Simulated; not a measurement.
# MnSm, PBE: a self-consistent calculation at fixed positions

Program: an electronic-structure code (development build), plane waves with its own PAW datasets. The cell is a known structure type with other elements put in, then strained and with its atoms displaced. It was generated, and needn't be a real material.

## Input

Lengths are in Å, energies in eV and positions fractional. Keys for the starting density, mixing and convergence are left out.

```yaml
crystal:
  lattice:
    - [3.364821, -0.015553, -0.011719]
    - [-0.015553, 3.356843, -0.001351]
    - [-0.011719, -0.001351, 3.301143]
  atoms:
    - { symbol: Mn, position: [0.010065, 0.03361, 0.015783] }
    - { symbol: Sm, position: [0.521944, 0.477463, 0.536999] }
kpoints:
  mp_grid: { grid: [5, 5, 5], shift: [0.0, 0.5, 0.0] }
magnetization:
  spin_polarized: false
scf:
  occupations: { method: fermi_dirac }
  lower_state_search: "off"
hamiltonian:
  pseudopotentials: { kind: paw }
  xc: pbe
basis:
  ecutwfc: 420
```

## Result

- Free energy: -12138.2812 eV per cell, -6069.1406 eV per atom (its zero depends on the PAW datasets)
- Energy extrapolated to zero smearing: -12138.0068 eV per cell
- Valence electrons: 31
- k-points at the start of the run: 63
- Spin: not polarised

Electrons near each atom are the smooth valence density's integral over a sphere (radii in Å: Mn 1.40, Sm 1.40). The spheres may overlap, only waves up to 11 Å⁻¹ are summed, and the values aren't ionic charges.

| Atom | Electrons |
|---|---|
| Mn 1 | 14.50 |
| Sm 2 | 13.99 |

Long-wave Fourier components of the smooth valence density, as its integral over the cell times exp(-iG·r), in electrons:

| h k l | d, Å | Re | Im |
|---|---|---|---|
| 1 0 0 | 3.365 | 1.59 | 0.63 |
| 0 1 0 | 3.357 | 1.37 | -3.73 |
| 0 0 1 | 3.301 | 1.77 | 1.10 |
| 1 -1 0 | 2.387 | 15.1 | -0.52 |
| 1 1 0 | 2.365 | 14.9 | -2.35 |
| 1 0 -1 | 2.365 | 15.2 | 0.93 |
| 0 1 -1 | 2.355 | 14.7 | 1.39 |
| 0 1 1 | 2.353 | 14.7 | -3.25 |
| 1 0 1 | 2.348 | 14.6 | -3.74 |
| 1 -1 -1 | 1.939 | 2.24 | 1.99 |
| 1 -1 1 | 1.931 | 3.05 | 2.67 |
| 1 1 -1 | 1.928 | 2.47 | -2.36 |
| 1 1 1 | 1.918 | 2.09 | -1.55 |
| 2 0 0 | 1.682 | 9.39 | -1.72 |

This state isn't known to be the ground state.
